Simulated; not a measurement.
# Br2O6Nb2F2, r2SCAN: a self-consistent calculation at fixed positions

Program: an electronic-structure code (development build), plane waves with its own PAW datasets. The cell is a known structure type with other elements put in, at an estimated volume. It was generated, and needn't be a real material.

## Input

Lengths are in Å, energies in eV and positions fractional. Keys for the starting density, mixing and convergence are left out.

```yaml
crystal:
  lattice:
    - [4.015619, 6.051178, 0.0]
    - [-4.052442, 6.051178, 0.0]
    - [0.348788, 0.461553, 4.119184]
  atoms:
    - { symbol: Br, position: [0.6478, 0.8063, 0.2875] }
    - { symbol: Br, position: [0.3522, 0.1937, 0.7125] }
    - { symbol: O, position: [0.3049, 0.4942, 0.7178] }
    - { symbol: O, position: [0.6951, 0.5058, 0.2822] }
    - { symbol: O, position: [0.396, 0.8862, 0.6806] }
    - { symbol: O, position: [0.604, 0.1138, 0.3194] }
    - { symbol: Nb, position: [0.1629, 0.7815, 0.7345] }
    - { symbol: Nb, position: [0.8371, 0.2185, 0.2655] }
    - { symbol: O, position: [0.079, 0.8547, 0.2483] }
    - { symbol: O, position: [0.921, 0.1453, 0.7517] }
    - { symbol: F, position: [0.848, 0.7577, 0.8282] }
    - { symbol: F, position: [0.152, 0.2423, 0.1718] }
kpoints:
  mp_grid: { grid: [3, 3, 5], shift: [0.5, 0.5, 0.5] }
magnetization:
  spin_polarized: false
scf:
  occupations: { method: fermi_dirac, width: 0.0188 }
  lower_state_search: "off"
hamiltonian:
  pseudopotentials: { kind: paw }
  xc: r2scan
basis:
  ecutwfc: 500
```

## Result

- Free energy: -19737.4947 eV per cell, -1644.7912 eV per atom (its zero depends on the PAW datasets)
- Energy extrapolated to zero smearing: -19737.4917 eV per cell
- Valence electrons: 90
- k-points at the start of the run: 23
- Spin: not polarised

Electrons near each atom are the smooth valence density's integral over a sphere (radii in Å: Br 1.40, O 0.95, Nb 1.40, F 0.96). The spheres may overlap, only waves up to 11 Å⁻¹ are summed, and the values aren't ionic charges.

| Atom | Electrons |
|---|---|
| Br 1 | 5.91 |
| Br 2 | 5.91 |
| O 3 | 5.57 |
| O 4 | 5.57 |
| O 5 | 5.54 |
| O 6 | 5.54 |
| Nb 7 | 11.03 |
| Nb 8 | 11.03 |
| O 9 | 5.60 |
| O 10 | 5.60 |
| F 11 | 6.65 |
| F 12 | 6.65 |

Long-wave Fourier components of the smooth valence density, as its integral over the cell times exp(-iG·r), in electrons:

| h k l | d, Å | Re | Im |
|---|---|---|---|
| 0 1 0 | 6.722 | 13.0 | 0.00 |
| 1 0 0 | 6.645 | 9.45 | 0.00 |
| 1 1 0 | 6.013 | 10.2 | 0.00 |
| 0 0 1 | 4.119 | -3.97 | 0.00 |
| 1 -1 0 | 4.019 | -2.32 | 0.00 |
| 1 0 1 | 3.728 | 27.6 | 0.00 |
| 1 2 0 | 3.606 | -6.08 | 0.00 |
| 1 1 1 | 3.590 | -14.0 | 0.00 |
| 2 1 0 | 3.570 | 19.3 | 0.00 |
| 0 1 -1 | 3.526 | 15.1 | 0.00 |
| 0 1 1 | 3.499 | -18.1 | 0.00 |
| 0 2 0 | 3.361 | -21.4 | 0.00 |
| 2 0 0 | 3.323 | -11.9 | 0.00 |
| 1 0 -1 | 3.312 | -11.0 | 0.00 |

This state isn't known to be the ground state.
